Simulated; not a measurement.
# Cr6Ru2, BLYP with spin-orbit coupling: a self-consistent calculation at fixed positions

Program: an electronic-structure code (development build), plane waves with its own PAW datasets. The cell is a known structure type with other elements put in, at an estimated volume. It was generated, and needn't be a real material.

## Input

Lengths are in Å, energies in eV and positions fractional. Keys for the starting density, mixing and convergence are left out.

```yaml
crystal:
  lattice:
    - [4.687229, 0.0, 0.0]
    - [0.0, 4.687229, 0.0]
    - [0.0, 0.0, 4.687229]
  atoms:
    - { symbol: Cr, position: [0.25, 0.0, 0.5] }
    - { symbol: Cr, position: [0.5, 0.75, 0.0] }
    - { symbol: Cr, position: [0.75, 0.0, 0.5] }
    - { symbol: Cr, position: [0.5, 0.25, 0.0] }
    - { symbol: Cr, position: [0.0, 0.5, 0.75] }
    - { symbol: Cr, position: [0.0, 0.5, 0.25] }
    - { symbol: Ru, position: [0.0, 0.0, 0.0] }
    - { symbol: Ru, position: [0.5, 0.5, 0.5] }
kpoints:
  mp_grid: { grid: [4, 4, 4], shift: [0.5, 0.5, 0.5] }
magnetization:
  noncollinear: true
  spin_orbit: true
scf:
  occupations: { method: fermi_dirac }
hamiltonian:
  pseudopotentials: { kind: paw_fr }
  xc: blyp
basis:
  ecutwfc: 420
```

## Result

- Free energy: -32096.0633 eV per cell, -4012.0079 eV per atom (its zero depends on the PAW datasets)
- Energy extrapolated to zero smearing: -32095.8797 eV per cell
- Valence electrons: 116
- k-points at the start of the run: 4
- Spin: spinor wavefunctions, with every site's spin moment under 0.01 μB

Electrons near each atom are the smooth valence density's integral over a sphere (radii in Å: Cr 1.40, Ru 1.40). The spheres may overlap, only waves up to 11 Å⁻¹ are summed, and the values aren't ionic charges.

| Atom | Electrons |
|---|---|
| Cr 1 | 13.77 |
| Cr 2 | 13.77 |
| Cr 3 | 13.77 |
| Cr 4 | 13.77 |
| Cr 5 | 13.77 |
| Cr 6 | 13.77 |
| Ru 7 | 15.47 |
| Ru 8 | 15.47 |

Long-wave Fourier components of the smooth valence density, as its integral over the cell times exp(-iG·r), in electrons:

| h k l | d, Å | Re | Im |
|---|---|---|---|
| 0 1 1 | 3.314 | 0.97 | 0.00 |
| 0 1 -1 | 3.314 | 0.97 | 0.00 |
| 1 0 1 | 3.314 | 0.97 | 0.00 |
| 1 0 -1 | 3.314 | 0.97 | 0.00 |
| 1 1 0 | 3.314 | 0.97 | 0.00 |
| 1 -1 0 | 3.314 | 0.97 | 0.00 |
| 0 0 2 | 2.344 | 30.2 | 0.00 |
| 0 2 0 | 2.344 | 30.2 | 0.00 |
| 2 0 0 | 2.344 | 30.2 | 0.00 |
| 0 1 2 | 2.096 | 27.6 | 0.00 |
| 0 1 -2 | 2.096 | 27.6 | 0.00 |
| 0 2 1 | 2.096 | -27.6 | 0.00 |
| 0 2 -1 | 2.096 | -27.6 | 0.00 |
| 1 0 2 | 2.096 | -27.6 | 0.00 |

This state isn't known to be the ground state.
